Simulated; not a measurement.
# Br3Au, PBE with spin-orbit coupling: a self-consistent calculation at fixed positions

Program: an electronic-structure code (development build), plane waves with its own PAW datasets. The cell is a known structure type with other elements put in, then strained and with its atoms displaced. It was generated, and needn't be a real material.

## Input

Lengths are in Å, energies in eV and positions fractional. Keys for the starting density, mixing and convergence are left out.

```yaml
crystal:
  lattice:
    - [5.079642, -0.006084, -0.036338]
    - [-0.006084, 4.966101, 0.060827]
    - [-0.036338, 0.060827, 5.026804]
  atoms:
    - { symbol: Br, position: [0.026801, 0.461415, 0.502517] }
    - { symbol: Br, position: [0.487443, 0.95278, 0.494747] }
    - { symbol: Br, position: [0.513065, 0.505421, 0.99821] }
    - { symbol: Au, position: [0.960766, 0.015595, 0.048553] }
kpoints:
  mp_grid: { grid: [4, 4, 4], shift: [0.5, 0.0, 0.5] }
magnetization:
  noncollinear: true
  spin_orbit: true
scf:
  occupations: { method: fermi_dirac }
hamiltonian:
  pseudopotentials: { kind: paw_fr }
  xc: pbe
basis:
  ecutwfc: 420
```

## Result

- Free energy: -21534.5162 eV per cell, -5383.6291 eV per atom (its zero depends on the PAW datasets)
- Energy extrapolated to zero smearing: -21534.3939 eV per cell
- Valence electrons: 40
- k-points at the start of the run: 32
- Spin: spinor wavefunctions, with every site's spin moment under 0.01 μB

Electrons near each atom are the smooth valence density's integral over a sphere (radii in Å: Br 1.40, Au 1.40). The spheres may overlap, only waves up to 11 Å⁻¹ are summed, and the values aren't ionic charges.

| Atom | Electrons |
|---|---|
| Br 1 | 5.79 |
| Br 2 | 5.78 |
| Br 3 | 5.78 |
| Au 4 | 17.37 |

Long-wave Fourier components of the smooth valence density, as its integral over the cell times exp(-iG·r), in electrons:

| h k l | d, Å | Re | Im |
|---|---|---|---|
| 1 0 0 | 5.079 | 10.1 | 3.03 |
| 0 0 1 | 5.025 | 9.88 | -4.76 |
| 0 1 0 | 4.965 | 10.4 | -1.13 |
| 1 0 -1 | 3.598 | 7.73 | 8.11 |
| 0 1 1 | 3.576 | 8.69 | -5.52 |
| 1 -1 0 | 3.554 | 9.22 | 6.57 |
| 1 0 1 | 3.547 | 9.61 | 0.55 |
| 1 1 0 | 3.547 | 9.68 | -0.08 |
| 0 1 -1 | 3.490 | 9.24 | 2.86 |
| 1 -1 -1 | 2.940 | 16.9 | 5.12 |
| 1 1 1 | 2.908 | 18.9 | -0.87 |
| 1 1 -1 | 2.888 | 17.7 | 5.73 |
| 1 -1 1 | 2.865 | 18.6 | -1.16 |
| 2 0 0 | 2.540 | 14.3 | 4.07 |

A later search on this cell and these settings reached a state 2.0 meV per atom lower, so the state above isn't the ground state.
